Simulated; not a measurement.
# Pb6Tb2, PBE: a self-consistent calculation at fixed positions

Program: an electronic-structure code (development build), plane waves with its own PAW datasets. The cell matches entry 1538899 of the Crystallography Open Database, at 1.002 times its volume per atom.

## Input

Lengths are in Å, energies in eV and positions fractional. Keys for the starting density, mixing and convergence are left out.

```yaml
crystal:
  lattice:
    - [4.81300411, 0.0, 4.81300411]
    - [0.0, 4.81300411, 0.0]
    - [4.81300411, 0.0, -4.81300411]
  atoms:
    - { symbol: Pb, position: [0.25, 0.5, 0.75] }
    - { symbol: Pb, position: [0.75, 0.5, 0.25] }
    - { symbol: Pb, position: [0.0, 0.0, 0.5] }
    - { symbol: Pb, position: [0.5, 0.0, 0.0] }
    - { symbol: Pb, position: [0.25, 0.5, 0.25] }
    - { symbol: Pb, position: [0.75, 0.5, 0.75] }
    - { symbol: Tb, position: [0.0, 0.0, 0.0], spin: 6.0 }
    - { symbol: Tb, position: [0.5, 0.0, 0.5], spin: -6.0 }
kpoints:
  mp_grid: { grid: [3, 4, 3], shift: [0.5, 0.5, 0.5] }
magnetization:
  spin_polarized: true
scf:
  occupations: { method: fermi_dirac }
hamiltonian:
  pseudopotentials: { kind: paw }
  xc: pbe
basis:
  ecutwfc: 420
```

## Result

- Free energy: -91328.6773 eV per cell, -11416.0847 eV per atom (its zero depends on the PAW datasets)
- Energy extrapolated to zero smearing: -91328.4420 eV per cell
- Valence electrons: 122
- k-points at the start of the run: 18 (the crystal's symmetry wasn't imposed)
- Spin: collinear
- Total spin moment of the cell: about 0.0 μB

Electrons near each atom are the smooth valence density's integral over a sphere (radii in Å: Pb 1.40, Tb 1.40). The spheres may overlap, only waves up to 11 Å⁻¹ are summed, and the values aren't ionic charges. The spin moments are the program's own, from other spheres that don't overlap.

| Atom | Electrons | Spin moment, μB |
|---|---|---|
| Pb 1 | 12.07 | 0.00 |
| Pb 2 | 12.07 | 0.00 |
| Pb 3 | 12.07 | 0.00 |
| Pb 4 | 12.07 | 0.00 |
| Pb 5 | 12.07 | 0.00 |
| Pb 6 | 12.07 | 0.00 |
| Tb 7 | 16.75 | 5.72 |
| Tb 8 | 16.75 | -5.72 |

Long-wave Fourier components of the smooth valence density, as its integral over the cell times exp(-iG·r), in electrons:

| h k l | d, Å | Re | Im |
|---|---|---|---|
| 0 1 0 | 4.813 | 8.88 | 0.00 |
| 1 0 1 | 4.813 | 8.90 | 0.00 |
| 1 0 -1 | 4.813 | 8.90 | 0.00 |
| 0 0 2 | 3.403 | 8.21 | 0.00 |
| 1 1 1 | 3.403 | 8.20 | 0.00 |
| 1 1 -1 | 3.403 | 8.20 | 0.00 |
| 1 -1 1 | 3.403 | 8.20 | 0.00 |
| 1 -1 -1 | 3.403 | 8.20 | 0.00 |
| 2 0 0 | 3.403 | 8.21 | 0.00 |
| 0 1 2 | 2.779 | 62.8 | 0.00 |
| 0 1 -2 | 2.779 | 62.8 | 0.00 |
| 2 1 0 | 2.779 | 62.8 | 0.00 |
| 2 -1 0 | 2.779 | 62.8 | 0.00 |
| 0 2 0 | 2.406 | 53.1 | 0.00 |

This state isn't known to be the ground state. An open f shell has many self-consistent states, and a run often ends in a higher one.
